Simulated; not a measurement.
# B2Fe2La, r2SCAN: a self-consistent calculation at fixed positions

Program: an electronic-structure code (development build), plane waves with its own PAW datasets. The cell is a known structure type with other elements put in, then strained and with its atoms displaced. It was generated, and needn't be a real material.

## Input

Lengths are in Å, energies in eV and positions fractional. Keys for the starting density, mixing and convergence are left out.

```yaml
crystal:
  lattice:
    - [0.004268, 3.836524, -0.038659]
    - [3.639881, 0.004268, -0.016405]
    - [1.843994, 1.972049, -4.944999]
  atoms:
    - { symbol: B, position: [0.34631, 0.387403, 0.254168] }
    - { symbol: B, position: [0.659857, 0.624211, 0.739076] }
    - { symbol: Fe, position: [0.750082, 0.255582, 0.499782] }
    - { symbol: Fe, position: [0.259441, 0.729227, 0.495899] }
    - { symbol: La, position: [0.996095, 0.014444, 0.978085] }
kpoints:
  mp_grid: { grid: [5, 5, 4], shift: [0.0, 0.0, 0.0] }
magnetization:
  spin_polarized: false
scf:
  occupations: { method: fermi_dirac }
  lower_state_search: "off"
hamiltonian:
  pseudopotentials: { kind: paw }
  xc: r2scan
basis:
  ecutwfc: 500
```

## Result

- Free energy: -15548.7349 eV per cell, -3109.7470 eV per atom (its zero depends on the PAW datasets)
- Energy extrapolated to zero smearing: -15548.6326 eV per cell
- Valence electrons: 49
- k-points at the start of the run: 51
- Spin: not polarised

Electrons near each atom are the smooth valence density's integral over a sphere (radii in Å: B 1.15, Fe 1.40, La 1.40). The spheres may overlap, only waves up to 11 Å⁻¹ are summed, and the values aren't ionic charges.

| Atom | Electrons |
|---|---|
| B 1 | 2.70 |
| B 2 | 2.74 |
| Fe 3 | 16.01 |
| Fe 4 | 16.02 |
| La 5 | 8.33 |

Long-wave Fourier components of the smooth valence density, as its integral over the cell times exp(-iG·r), in electrons:

| h k l | d, Å | Re | Im |
|---|---|---|---|
| 0 0 1 | 4.917 | -21.0 | 0.64 |
| 1 0 1 | 3.599 | 2.75 | 0.85 |
| 1 0 0 | 3.549 | 2.53 | 0.20 |
| 0 1 1 | 3.423 | 5.16 | 0.41 |
| 0 1 0 | 3.404 | 0.41 | -0.46 |
| 1 1 1 | 2.643 | -15.8 | -0.53 |
| 1 -1 0 | 2.638 | -15.7 | 2.03 |
| 1 0 2 | 2.518 | 3.83 | 0.84 |
| 1 0 -1 | 2.467 | 5.09 | -0.39 |
| 0 0 2 | 2.458 | 20.6 | 1.17 |
| 0 1 2 | 2.446 | 1.87 | 0.31 |
| 0 1 -1 | 2.425 | 5.16 | -0.59 |
| 1 1 2 | 2.348 | 21.7 | 1.35 |
| 1 -1 1 | 2.332 | 21.6 | -0.66 |

This state isn't known to be the ground state.
